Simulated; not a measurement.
# Cu2F4, PBE: a self-consistent calculation at fixed positions

Program: an electronic-structure code (development build), plane waves with its own PAW datasets. The cell is a known structure type with other elements put in, at an estimated volume. It was generated, and needn't be a real material.

## Input

Lengths are in Å, energies in eV and positions fractional. Keys for the starting density, mixing and convergence are left out.

```yaml
crystal:
  lattice:
    - [4.673391, 0.0, 0.0]
    - [0.0, 4.673391, 0.0]
    - [0.0, 0.0, 3.07206141]
  atoms:
    - { symbol: Cu, position: [0.0, 0.0, 0.0], spin: 1.0 }
    - { symbol: Cu, position: [0.5, 0.5, 0.5], spin: -1.0 }
    - { symbol: F, position: [0.304, 0.304, 0.0] }
    - { symbol: F, position: [0.696, 0.696, 0.0] }
    - { symbol: F, position: [0.804, 0.196, 0.5] }
    - { symbol: F, position: [0.196, 0.804, 0.5] }
kpoints:
  mp_grid: { grid: [4, 4, 6], shift: [0.5, 0.5, 0.0] }
magnetization:
  spin_polarized: true
scf:
  occupations: { method: fermi_dirac, width: 0.0134 }
hamiltonian:
  pseudopotentials: { kind: paw }
  xc: pbe
basis:
  ecutwfc: 420
```

## Result

- Free energy: -16481.6131 eV per cell, -2746.9355 eV per atom (its zero depends on the PAW datasets)
- Energy extrapolated to zero smearing: -16481.6125 eV per cell
- Valence electrons: 66
- k-points at the start of the run: 24
- Spin: collinear
- Total spin moment of the cell: about 2.0 μB

Electrons near each atom are the smooth valence density's integral over a sphere (radii in Å: Cu 1.40, F 0.96). The spheres may overlap, only waves up to 11 Å⁻¹ are summed, and the values aren't ionic charges. The spin moments are the program's own, from other spheres that don't overlap.

| Atom | Electrons | Spin moment, μB |
|---|---|---|
| Cu 1 | 18.74 | 0.74 |
| Cu 2 | 18.74 | 0.74 |
| F 3 | 6.71 | 0.13 |
| F 4 | 6.71 | 0.13 |
| F 5 | 6.71 | 0.13 |
| F 6 | 6.71 | 0.13 |

Long-wave Fourier components of the smooth valence density, as its integral over the cell times exp(-iG·r), in electrons:

| h k l | d, Å | Re | Im |
|---|---|---|---|
| 1 1 0 | 3.305 | 32.4 | 0.00 |
| 1 -1 0 | 3.305 | 32.4 | 0.00 |
| 0 1 1 | 2.567 | 20.1 | 0.00 |
| 0 1 -1 | 2.567 | 20.1 | 0.00 |
| 1 0 1 | 2.567 | 20.1 | 0.00 |
| 1 0 -1 | 2.567 | 20.1 | 0.00 |
| 0 2 0 | 2.337 | 11.1 | 0.00 |
| 2 0 0 | 2.337 | 11.1 | 0.00 |
| 1 1 1 | 2.250 | -15.9 | 0.00 |
| 1 1 -1 | 2.250 | -15.9 | 0.00 |
| 1 -1 1 | 2.250 | 15.9 | 0.00 |
| 1 -1 -1 | 2.250 | 15.9 | 0.00 |
| 1 2 0 | 2.090 | 9.87 | 0.00 |
| 1 -2 0 | 2.090 | -9.87 | 0.00 |

This state isn't known to be the ground state.
